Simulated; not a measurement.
# InNdS2, a composed functional: a self-consistent calculation at fixed positions

Program: an electronic-structure code (development build), plane waves with its own PAW datasets. The cell is a known structure type with other elements put in, at an estimated volume. It was generated, and needn't be a real material.

## Input

Lengths are in Å, energies in eV and positions fractional. Keys for the starting density, mixing and convergence are left out.

```yaml
crystal:
  lattice:
    - [1.952872, 3.382468, 0.0]
    - [-1.952872, 3.382468, 0.0]
    - [0.0, -2.254979, 6.809118]
  atoms:
    - { symbol: In, position: [0.0, 0.0, 0.0] }
    - { symbol: Nd, position: [0.5, 0.5, 0.5] }
    - { symbol: S, position: [0.26, 0.26, 0.78] }
    - { symbol: S, position: [0.74, 0.74, 0.22] }
kpoints:
  mp_grid: { grid: [5, 5, 3], shift: [0.0, 0.0, 0.5] }
magnetization:
  spin_polarized: false
scf:
  occupations: { method: fermi_dirac }
  lower_state_search: "off"
hamiltonian:
  pseudopotentials: { kind: paw }
  xc: { exchange: b88, correlation: lda }
basis:
  ecutwfc: 420
```

## Result

- Free energy: -14946.0611 eV per cell, -3736.5153 eV per atom (its zero depends on the PAW datasets)
- Energy extrapolated to zero smearing: -14945.8173 eV per cell
- Valence electrons: 39
- k-points at the start of the run: 24
- Spin: not polarised

Electrons near each atom are the smooth valence density's integral over a sphere (radii in Å: In 1.40, Nd 1.40, S 1.32). The spheres may overlap, only waves up to 11 Å⁻¹ are summed, and the values aren't ionic charges.

| Atom | Electrons |
|---|---|
| In 1 | 11.50 |
| Nd 2 | 11.58 |
| S 3 | 5.46 |
| S 4 | 5.46 |

Long-wave Fourier components of the smooth valence density, as its integral over the cell times exp(-iG·r), in electrons:

| h k l | d, Å | Re | Im |
|---|---|---|---|
| 0 0 1 | 6.809 | 1.63 | 0.00 |
| 0 0 2 | 3.405 | 9.92 | 0.00 |
| 1 0 0 | 3.337 | 0.41 | 0.00 |
| 1 1 -1 | 3.337 | 0.41 | 0.00 |
| 0 1 0 | 3.337 | 0.41 | 0.00 |
| 1 0 -1 | 3.211 | 9.17 | 0.00 |
| 1 1 0 | 3.211 | 9.17 | 0.00 |
| 0 1 -1 | 3.211 | 9.17 | 0.00 |
| 1 0 1 | 2.820 | 18.1 | 0.00 |
| 1 1 -2 | 2.820 | 18.1 | 0.00 |
| 0 1 1 | 2.820 | 18.1 | 0.00 |
| 1 0 -2 | 2.605 | -0.04 | 0.00 |
| 1 1 1 | 2.605 | -0.04 | 0.00 |
| 0 1 -2 | 2.605 | -0.04 | 0.00 |

This state isn't known to be the ground state.
